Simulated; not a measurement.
# SeNa2, a composed functional: a self-consistent calculation at fixed positions

Program: an electronic-structure code (development build), plane waves with its own PAW datasets. The cell is a known structure type with other elements put in, then strained and with its atoms displaced. It was generated, and needn't be a real material.

## Input

Lengths are in Å, energies in eV and positions fractional. Keys for the starting density, mixing and convergence are left out.

```yaml
crystal:
  lattice:
    - [-0.001699, 3.562978, 3.557446]
    - [3.554457, -0.012332, 3.568079]
    - [3.587037, 3.606191, -0.044912]
  atoms:
    - { symbol: Se, position: [0.981496, 0.996984, 0.986018] }
    - { symbol: Na, position: [0.289678, 0.223504, 0.231989] }
    - { symbol: Na, position: [0.785749, 0.764143, 0.719759] }
kpoints:
  mp_grid: { grid: [5, 4, 4], shift: [0.0, 0.5, 0.5] }
magnetization:
  spin_polarized: false
scf:
  occupations: { method: fermi_dirac }
  lower_state_search: "off"
hamiltonian:
  pseudopotentials: { kind: paw }
  xc:
    exchange: { pbe: { weight: 1.0, kappa: 0.476, mu: 0.2751 } }
    correlation: lyp
basis:
  ecutwfc: 420
```

## Result

- Free energy: -8468.4709 eV per cell, -2822.8236 eV per atom (its zero depends on the PAW datasets)
- Energy extrapolated to zero smearing: -8468.4709 eV per cell
- Valence electrons: 34
- k-points at the start of the run: 40
- Spin: not polarised

Electrons near each atom are the smooth valence density's integral over a sphere (radii in Å: Se 1.40, Na 1.40). The spheres may overlap, only waves up to 11 Å⁻¹ are summed, and the values aren't ionic charges.

| Atom | Electrons |
|---|---|
| Se 1 | 14.97 |
| Na 2 | 8.24 |
| Na 3 | 8.23 |

Long-wave Fourier components of the smooth valence density, as its integral over the cell times exp(-iG·r), in electrons:

| h k l | d, Å | Re | Im |
|---|---|---|---|
| 0 0 1 | 4.183 | 12.5 | 1.06 |
| 0 1 0 | 4.133 | 14.9 | 0.32 |
| 1 0 0 | 4.117 | 12.8 | 1.58 |
| 1 1 1 | 4.114 | 11.6 | 2.95 |
| 1 0 1 | 3.590 | -2.19 | 3.69 |
| 1 1 0 | 3.585 | -1.76 | 4.42 |
| 0 1 1 | 3.571 | -1.78 | -1.38 |
| 0 1 -1 | 2.557 | 21.8 | -2.04 |
| 1 1 2 | 2.543 | 21.4 | 4.23 |
| 1 0 -1 | 2.542 | 21.0 | -4.41 |
| 1 -1 0 | 2.521 | 21.2 | -2.39 |
| 1 2 1 | 2.518 | 21.3 | 2.19 |
| 2 1 1 | 2.517 | 20.7 | -0.27 |
| 1 0 2 | 2.180 | 9.02 | 2.49 |

This state isn't known to be the ground state.
